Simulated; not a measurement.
# S4Rb4Mn2, a composed functional: a self-consistent calculation at fixed positions

Program: an electronic-structure code (development build), plane waves with its own PAW datasets. The cell is strained, with displaced atoms. It was generated, and needn't be a real material.

## Input

Lengths are in Å, energies in eV and positions fractional. Keys for the starting density, mixing and convergence are left out.

```yaml
crystal:
  lattice:
    - [-0.00827, -0.022656, 6.257653]
    - [7.245416, -0.007644, -0.009352]
    - [3.619788, 6.605746, -3.157148]
  atoms:
    - { symbol: S, position: [0.916391, 0.288878, 0.811634] }
    - { symbol: S, position: [0.127409, 0.714244, 0.191236] }
    - { symbol: S, position: [0.621132, 0.062003, 0.227089] }
    - { symbol: S, position: [0.412562, 0.909658, 0.791807] }
    - { symbol: Rb, position: [0.140962, 0.197903, 0.299684] }
    - { symbol: Rb, position: [0.867115, 0.801296, 0.709748] }
    - { symbol: Rb, position: [0.349772, 0.49887, 0.688734] }
    - { symbol: Rb, position: [0.656181, 0.513154, 0.301232] }
    - { symbol: Mn, position: [0.246365, 0.01031, 0.991797] }
    - { symbol: Mn, position: [0.746819, 0.007988, 0.992403] }
kpoints:
  mp_grid: { grid: [3, 3, 3], shift: [0.0, 0.5, 0.5] }
magnetization:
  spin_polarized: false
scf:
  occupations: { method: fermi_dirac, width: 0.0259 }
  lower_state_search: "off"
hamiltonian:
  pseudopotentials: { kind: paw }
  xc: { exchange: r2scan, correlation: pbe }
basis:
  ecutwfc: 500
```

## Result

- Free energy: -24546.8829 eV per cell, -2454.6883 eV per atom (its zero depends on the PAW datasets)
- Energy extrapolated to zero smearing: -24546.8828 eV per cell
- Valence electrons: 90
- k-points at the start of the run: 14
- Spin: not polarised

Electrons near each atom are the smooth valence density's integral over a sphere (radii in Å: S 1.32, Rb 1.40, Mn 1.40). The spheres may overlap, only waves up to 11 Å⁻¹ are summed, and the values aren't ionic charges.

| Atom | Electrons |
|---|---|
| S 1 | 5.37 |
| S 2 | 5.34 |
| S 3 | 5.31 |
| S 4 | 5.32 |
| Rb 5 | 7.48 |
| Rb 6 | 7.49 |
| Rb 7 | 7.48 |
| Rb 8 | 7.48 |
| Mn 9 | 14.22 |
| Mn 10 | 14.14 |

Long-wave Fourier components of the smooth valence density, as its integral over the cell times exp(-iG·r), in electrons:

| h k l | d, Å | Re | Im |
|---|---|---|---|
| 0 0 1 | 6.598 | 24.2 | 1.13 |
| 0 1 0 | 6.357 | 24.1 | -0.12 |
| 0 1 1 | 6.345 | 24.0 | -0.10 |
| 1 0 -1 | 5.670 | 0.61 | -0.32 |
| 1 0 0 | 5.638 | 1.03 | -0.32 |
| 1 -1 -1 | 4.742 | -1.62 | 0.03 |
| 1 1 0 | 4.730 | -0.03 | -0.68 |
| 1 -1 -2 | 3.858 | -2.85 | -1.05 |
| 1 1 -1 | 3.857 | 4.18 | -0.01 |
| 1 -1 0 | 3.843 | 3.57 | 2.05 |
| 1 1 1 | 3.832 | -4.44 | -0.98 |
| 0 1 -1 | 3.764 | 32.1 | -1.76 |
| 0 1 2 | 3.756 | 32.1 | 1.09 |
| 0 2 1 | 3.623 | 4.46 | -1.64 |

This state isn't known to be the ground state.
